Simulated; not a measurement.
# YH2, r2SCAN: a self-consistent calculation at fixed positions

Program: an electronic-structure code (development build), plane waves with its own PAW datasets. The cell matches entry 1539159 of the Crystallography Open Database, at 0.997 times its volume per atom.

## Input

Lengths are in Å, energies in eV and positions fractional. Keys for the starting density, mixing and convergence are left out.

```yaml
crystal:
  lattice:
    - [0.0, 2.61971, 2.61971]
    - [2.61971, 0.0, 2.61971]
    - [2.61971, 2.61971, 0.0]
  atoms:
    - { symbol: "Y", position: [0.0, 0.0, 0.0] }
    - { symbol: H, position: [0.25, 0.25, 0.25] }
    - { symbol: H, position: [0.75, 0.75, 0.75] }
kpoints:
  mp_grid: { grid: [6, 6, 6], shift: [0.0, 0.0, 0.0] }
magnetization:
  spin_polarized: false
scf:
  occupations: { method: fermi_dirac }
  lower_state_search: "off"
hamiltonian:
  pseudopotentials: { kind: paw }
  xc: r2scan
basis:
  ecutwfc: 500
```

## Result

- Free energy: -3894.0416 eV per cell, -1298.0139 eV per atom (its zero depends on the PAW datasets)
- Energy extrapolated to zero smearing: -3894.0326 eV per cell
- Valence electrons: 13
- k-points at the start of the run: 16
- Spin: not polarised

Electrons near each atom are the smooth valence density's integral over a sphere (radii in Å: Y 1.40, H 0.66). The spheres may overlap, only waves up to 11 Å⁻¹ are summed, and the values aren't ionic charges.

| Atom | Electrons |
|---|---|
| Y 1 | 8.84 |
| H 2 | 0.70 |
| H 3 | 0.70 |

Long-wave Fourier components of the smooth valence density, as its integral over the cell times exp(-iG·r), in electrons:

| h k l | d, Å | Re | Im |
|---|---|---|---|
| 0 0 1 | 3.025 | 5.23 | 0.00 |
| 0 1 0 | 3.025 | 5.23 | 0.00 |
| 1 0 0 | 3.025 | 5.23 | 0.00 |
| 1 1 1 | 3.025 | 5.23 | 0.00 |
| 0 1 1 | 2.620 | 3.09 | 0.00 |
| 1 0 1 | 2.620 | 3.09 | 0.00 |
| 1 1 0 | 2.620 | 3.09 | 0.00 |
| 0 1 -1 | 1.852 | 3.31 | 0.00 |
| 1 0 -1 | 1.852 | 3.31 | 0.00 |
| 1 1 2 | 1.852 | 3.31 | 0.00 |
| 1 2 1 | 1.852 | 3.31 | 0.00 |
| 1 -1 0 | 1.852 | 3.31 | 0.00 |
| 2 1 1 | 1.852 | 3.31 | 0.00 |
| 0 1 2 | 1.580 | 1.52 | 0.00 |

This state isn't known to be the ground state.
